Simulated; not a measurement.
# NiHoSi2, PBE: a self-consistent calculation at fixed positions

Program: an electronic-structure code (development build), plane waves with its own PAW datasets. The cell is a crystal's, with a point defect. It was generated, and needn't be a real material.

## Input

Lengths are in Å, energies in eV and positions fractional. Keys for the starting density, mixing and convergence are left out.

```yaml
crystal:
  lattice:
    - [0.015696, 3.934724, -0.010762]
    - [3.922317, 0.015696, -0.00605]
    - [1.976325, 1.988228, -4.755252]
  atoms:
    - { symbol: Ni, position: [0.757607, 0.255741, 0.482292] }
    - { symbol: Ho, position: [0.008435, 0.011379, 0.992778] }
    - { symbol: Si, position: [0.377069, 0.399468, 0.235] }
    - { symbol: Si, position: [0.628899, 0.593324, 0.78996] }
kpoints:
  mp_grid: { grid: [5, 5, 4], shift: [0.5, 0.5, 0.5] }
magnetization:
  spin_polarized: false
scf:
  occupations: { method: fermi_dirac }
  lower_state_search: "off"
hamiltonian:
  pseudopotentials: { kind: paw }
  xc: pbe
basis:
  ecutwfc: 420
```

## Result

- Free energy: -18429.6999 eV per cell, -4607.4250 eV per atom (its zero depends on the PAW datasets)
- Energy extrapolated to zero smearing: -18429.3613 eV per cell
- Valence electrons: 47
- k-points at the start of the run: 50
- Spin: not polarised

Electrons near each atom are the smooth valence density's integral over a sphere (radii in Å: Ni 1.38, Ho 1.40, Si 1.40). The spheres may overlap, only waves up to 11 Å⁻¹ are summed, and the values aren't ionic charges.

| Atom | Electrons |
|---|---|
| Ni 1 | 17.85 |
| Ho 2 | 19.02 |
| Si 3 | 3.68 |
| Si 4 | 3.60 |

Long-wave Fourier components of the smooth valence density, as the integral over the cell of the density times exp(-iG·r), in electrons:

| h k l | d, Å | Re | Im |
|---|---|---|---|
| 0 0 1 | 4.747 | 2.14 | -1.06 |
| 1 0 1 | 3.642 | 13.4 | -14.6 |
| 0 1 1 | 3.629 | 11.7 | 14.4 |
| 1 0 0 | 3.628 | 13.5 | 14.0 |
| 0 1 0 | 3.621 | 11.8 | -15.9 |
| 1 1 1 | 2.789 | 1.36 | -1.48 |
| 1 -1 0 | 2.767 | 1.28 | 0.32 |
| 1 0 2 | 2.473 | 9.83 | 12.3 |
| 0 1 2 | 2.466 | 14.4 | -11.7 |
| 1 0 -1 | 2.459 | 10.1 | -13.0 |
| 0 1 -1 | 2.459 | 13.7 | 10.6 |
| 1 1 2 | 2.411 | 23.5 | 1.22 |
| 1 1 0 | 2.398 | 23.4 | -2.43 |
| 1 -1 1 | 2.392 | 23.6 | 1.86 |

This state isn't known to be the ground state. Spin polarisation was switched off, and a magnetic state may lie much lower.
